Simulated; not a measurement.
# FeSnAg2S4, r2SCAN: a self-consistent calculation at fixed positions

Program: an electronic-structure code (development build), plane waves with its own PAW datasets. The cell is strained, with displaced atoms. It was generated, and needn't be a real material.

## Input

Lengths are in Å, energies in eV and positions fractional. Keys for the starting density, mixing and convergence are left out.

```yaml
crystal:
  lattice:
    - [-0.007569, 5.632142, -0.021597]
    - [5.803565, -0.007569, 0.071898]
    - [2.829357, 2.832905, -5.49232]
  atoms:
    - { symbol: Fe, position: [0.952819, 0.995675, 0.015958] }
    - { symbol: Sn, position: [0.490113, 0.483142, 0.976998] }
    - { symbol: Ag, position: [0.260849, 0.758679, 0.48734] }
    - { symbol: Ag, position: [0.755979, 0.237312, 0.503765] }
    - { symbol: S, position: [0.388738, 0.393052, 0.726529] }
    - { symbol: S, position: [0.614231, 0.132724, 0.257804] }
    - { symbol: S, position: [0.913211, 0.880713, 0.710411] }
    - { symbol: S, position: [0.136102, 0.642865, 0.261657] }
kpoints:
  mp_grid: { grid: [4, 4, 3], shift: [0.0, 0.0, 0.0] }
magnetization:
  spin_polarized: false
scf:
  occupations: { method: fermi_dirac }
  lower_state_search: "off"
hamiltonian:
  pseudopotentials: { kind: paw }
  xc: r2scan
basis:
  ecutwfc: 500
```

## Result

- Free energy: -29354.0682 eV per cell, -3669.2585 eV per atom (its zero depends on the PAW datasets)
- Energy extrapolated to zero smearing: -29353.9759 eV per cell
- Valence electrons: 92
- k-points at the start of the run: 26
- Spin: not polarised

Electrons near each atom are the smooth valence density's integral over a sphere (radii in Å: Fe 1.40, Sn 1.40, Ag 1.40, S 1.32). The spheres may overlap, only waves up to 11 Å⁻¹ are summed, and the values aren't ionic charges.

| Atom | Electrons |
|---|---|
| Fe 1 | 15.13 |
| Sn 2 | 12.27 |
| Ag 3 | 18.49 |
| Ag 4 | 18.22 |
| S 5 | 5.52 |
| S 6 | 5.48 |
| S 7 | 5.45 |
| S 8 | 5.39 |

Long-wave Fourier components of the smooth valence density, as its integral over the cell times exp(-iG·r), in electrons:

| h k l | d, Å | Re | Im |
|---|---|---|---|
| 0 0 1 | 5.516 | -10.1 | -0.89 |
| 0 1 0 | 5.189 | 5.09 | -0.29 |
| 0 1 1 | 5.084 | 2.42 | -4.66 |
| 1 0 1 | 5.032 | 1.34 | 1.14 |
| 1 0 0 | 5.001 | 1.82 | 2.40 |
| 1 -1 0 | 4.046 | -7.48 | 3.68 |
| 1 1 1 | 4.036 | -7.93 | 5.49 |
| 1 -1 1 | 3.299 | 46.4 | 14.0 |
| 1 1 0 | 3.276 | 48.4 | 16.0 |
| 1 1 2 | 3.239 | 45.7 | -6.05 |
| 1 -1 -1 | 3.228 | 45.0 | -11.2 |
| 0 1 -1 | 3.142 | 0.01 | 1.95 |
| 1 0 2 | 3.090 | 6.62 | -1.45 |
| 0 1 2 | 3.072 | 3.28 | -5.76 |

This state isn't known to be the ground state.
